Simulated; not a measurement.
# LaSi6, PBE: a self-consistent calculation at fixed positions

Program: an electronic-structure code (development build), plane waves with its own PAW datasets. The cell is a known structure type with other elements put in, at an estimated volume. It was generated, and needn't be a real material.

## Input

Lengths are in Å, energies in eV and positions fractional. Keys for the starting density, mixing and convergence are left out.

```yaml
crystal:
  lattice:
    - [5.104878, 0.0, 0.0]
    - [0.0, 5.104878, 0.0]
    - [0.0, 0.0, 5.104878]
  atoms:
    - { symbol: La, position: [0.5, 0.5, 0.5] }
    - { symbol: Si, position: [0.0, 0.0, 0.2967] }
    - { symbol: Si, position: [0.0, 0.0, 0.7033] }
    - { symbol: Si, position: [0.2967, 0.0, 0.0] }
    - { symbol: Si, position: [0.7033, 0.0, 0.0] }
    - { symbol: Si, position: [0.0, 0.2967, 0.0] }
    - { symbol: Si, position: [0.0, 0.7033, 0.0] }
kpoints:
  mp_grid: { grid: [4, 4, 4], shift: [0.5, 0.5, 0.5] }
magnetization:
  spin_polarized: false
scf:
  occupations: { method: fermi_dirac }
  lower_state_search: "off"
hamiltonian:
  pseudopotentials: { kind: paw }
  xc: pbe
basis:
  ecutwfc: 420
```

## Result

- Free energy: -10055.3469 eV per cell, -1436.4781 eV per atom (its zero depends on the PAW datasets)
- Energy extrapolated to zero smearing: -10055.2946 eV per cell
- Valence electrons: 35
- k-points at the start of the run: 4
- Spin: not polarised

Electrons near each atom are the smooth valence density's integral over a sphere (radii in Å: La 1.40, Si 1.40). The spheres may overlap, only waves up to 11 Å⁻¹ are summed, and the values aren't ionic charges.

| Atom | Electrons |
|---|---|
| La 1 | 8.07 |
| Si 2 | 4.59 |
| Si 3 | 4.59 |
| Si 4 | 4.59 |
| Si 5 | 4.59 |
| Si 6 | 4.59 |
| Si 7 | 4.59 |

Long-wave Fourier components of the smooth valence density, as its integral over the cell times exp(-iG·r), in electrons:

| h k l | d, Å | Re | Im |
|---|---|---|---|
| 0 0 1 | 5.105 | 1.72 | 0.00 |
| 0 1 0 | 5.105 | 1.72 | 0.00 |
| 1 0 0 | 5.105 | 1.72 | 0.00 |
| 0 1 1 | 3.610 | 6.64 | 0.00 |
| 0 1 -1 | 3.610 | 6.64 | 0.00 |
| 1 0 1 | 3.610 | 6.64 | 0.00 |
| 1 0 -1 | 3.610 | 6.64 | 0.00 |
| 1 1 0 | 3.610 | 6.64 | 0.00 |
| 1 -1 0 | 3.610 | 6.64 | 0.00 |
| 1 1 1 | 2.947 | -5.49 | 0.00 |
| 1 1 -1 | 2.947 | -5.49 | 0.00 |
| 1 -1 1 | 2.947 | -5.49 | 0.00 |
| 1 -1 -1 | 2.947 | -5.49 | 0.00 |
| 0 0 2 | 2.552 | 4.63 | 0.00 |

This state isn't known to be the ground state.
